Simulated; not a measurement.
# Eu2In4As4, r2SCAN: a self-consistent calculation at fixed positions

Program: an electronic-structure code (development build), plane waves with its own PAW datasets. The cell is disordered. It was generated, and needn't be a real material.

## Input

Lengths are in Å, energies in eV and positions fractional. Keys for the starting density, mixing and convergence are left out.

```yaml
crystal:
  lattice:
    - [7.025489, 0.496643, -0.563831]
    - [1.061243, 6.282992, -0.601734]
    - [-1.0131, -0.411239, 6.776461]
  atoms:
    - { symbol: Eu, position: [0.588462, 0.011554, 0.864721] }
    - { symbol: Eu, position: [0.832535, 0.362841, 0.302779] }
    - { symbol: In, position: [0.855408, 0.88825, 0.465995] }
    - { symbol: In, position: [0.277717, 0.664935, 0.39107] }
    - { symbol: In, position: [0.115808, 0.978903, 0.87599] }
    - { symbol: In, position: [0.212016, 0.418916, 0.700803] }
    - { symbol: As, position: [0.609778, 0.441825, 0.68283] }
    - { symbol: As, position: [0.29737, 0.197676, 0.252973] }
    - { symbol: As, position: [0.442776, 0.647089, 0.038864] }
    - { symbol: As, position: [0.922871, 0.576975, 0.951047] }
kpoints:
  mp_grid: { grid: [3, 3, 3], shift: [0.0, 0.0, 0.5] }
magnetization:
  spin_polarized: false
scf:
  occupations: { method: cold, width: 0.0129 }
hamiltonian:
  pseudopotentials: { kind: paw }
  xc: r2scan
basis:
  ecutwfc: 500
```

## Result

- Free energy: -59452.3779 eV per cell, -5945.2378 eV per atom (its zero depends on the PAW datasets)
- Energy extrapolated to zero smearing: -59452.3780 eV per cell
- Valence electrons: 146
- k-points at the start of the run: 14
- Spin: not polarised

Electrons near each atom are the smooth valence density's integral over a sphere (radii in Å: Eu 1.40, In 1.40, As 1.40). The spheres may overlap, only waves up to 11 Å⁻¹ are summed, and the values aren't ionic charges.

| Atom | Electrons |
|---|---|
| Eu 1 | 14.64 |
| Eu 2 | 14.64 |
| In 3 | 11.37 |
| In 4 | 11.35 |
| In 5 | 11.36 |
| In 6 | 11.41 |
| As 7 | 13.90 |
| As 8 | 13.80 |
| As 9 | 13.89 |
| As 10 | 13.82 |

Long-wave Fourier components of the smooth valence density, as the integral over the cell of the density times exp(-iG·r), in electrons:

| h k l | d, Å | Re | Im |
|---|---|---|---|
| 1 0 0 | 6.724 | -4.18 | -3.29 |
| 0 0 1 | 6.626 | 9.99 | 5.96 |
| 0 1 0 | 6.160 | -19.1 | 0.39 |
| 1 0 -1 | 5.263 | 0.72 | 3.17 |
| 1 1 0 | 5.107 | 1.80 | -0.22 |
| 0 1 -1 | 4.830 | 9.36 | 7.66 |
| 1 1 -1 | 4.659 | 0.68 | -13.5 |
| 1 0 1 | 4.315 | -13.1 | -8.22 |
| 0 1 1 | 4.249 | -0.98 | 10.3 |
| 1 -1 0 | 4.131 | 0.68 | -2.48 |
| 1 1 1 | 3.623 | -24.2 | -13.6 |
| 1 -1 -1 | 3.562 | -10.5 | -8.12 |
| 1 -1 1 | 3.452 | -5.43 | 1.26 |
| 2 0 0 | 3.362 | -9.50 | 9.88 |

This state isn't known to be the ground state. Spin polarisation was switched off, and a magnetic state may lie much lower.
